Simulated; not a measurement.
# Nb2Rh4, PBE: a self-consistent calculation at fixed positions

Program: an electronic-structure code (development build), plane waves with its own PAW datasets. The cell is a known structure type with other elements put in, then strained and with its atoms displaced. It was generated, and needn't be a real material.

## Input

Lengths are in Å, energies in eV and positions fractional. Keys for the starting density, mixing and convergence are left out.

```yaml
crystal:
  lattice:
    - [0.006921, 3.52781, 3.560453]
    - [3.509008, 0.009177, 3.558197]
    - [3.512337, 3.528883, 0.005848]
  atoms:
    - { symbol: Nb, position: [0.993337, 0.007501, 0.006118] }
    - { symbol: Nb, position: [0.251051, 0.235076, 0.254804] }
    - { symbol: Rh, position: [0.627138, 0.622493, 0.63197] }
    - { symbol: Rh, position: [0.116874, 0.627872, 0.622482] }
    - { symbol: Rh, position: [0.626312, 0.623005, 0.11877] }
    - { symbol: Rh, position: [0.63918, 0.122003, 0.620221] }
kpoints:
  mp_grid: { grid: [5, 5, 5], shift: [0.5, 0.5, 0.5] }
magnetization:
  spin_polarized: false
scf:
  occupations: { method: fermi_dirac }
  lower_state_search: "off"
hamiltonian:
  pseudopotentials: { kind: paw }
  xc: pbe
basis:
  ecutwfc: 420
```

## Result

- Free energy: -34716.8676 eV per cell, -5786.1446 eV per atom (its zero depends on the PAW datasets)
- Energy extrapolated to zero smearing: -34716.7431 eV per cell
- Valence electrons: 94
- k-points at the start of the run: 63
- Spin: not polarised

Electrons near each atom are the smooth valence density's integral over a sphere (radii in Å: Nb 1.40, Rh 1.40). The spheres may overlap, only waves up to 11 Å⁻¹ are summed, and the values aren't ionic charges.

| Atom | Electrons |
|---|---|
| Nb 1 | 11.29 |
| Nb 2 | 11.27 |
| Rh 3 | 16.81 |
| Rh 4 | 16.82 |
| Rh 5 | 16.82 |
| Rh 6 | 16.83 |

Long-wave Fourier components of the smooth valence density, as its integral over the cell times exp(-iG·r), in electrons:

| h k l | d, Å | Re | Im |
|---|---|---|---|
| 1 1 1 | 4.083 | -9.23 | -10.9 |
| 0 0 1 | 4.074 | -9.51 | 9.58 |
| 1 0 0 | 4.073 | -8.13 | 11.4 |
| 0 1 0 | 4.069 | -8.67 | 9.27 |
| 1 1 0 | 3.556 | 0.57 | -0.78 |
| 1 0 1 | 3.524 | -2.58 | 0.33 |
| 0 1 1 | 3.507 | -1.59 | -1.22 |
| 2 1 1 | 2.506 | 10.6 | -0.99 |
| 0 1 -1 | 2.500 | 10.6 | 1.19 |
| 1 2 1 | 2.498 | 10.5 | 1.52 |
| 1 0 -1 | 2.496 | 10.5 | -0.12 |
| 1 1 2 | 2.489 | 10.5 | 0.21 |
| 1 -1 0 | 2.482 | 10.5 | -0.15 |
| 2 2 1 | 2.143 | 14.5 | -15.3 |

This state isn't known to be the ground state.
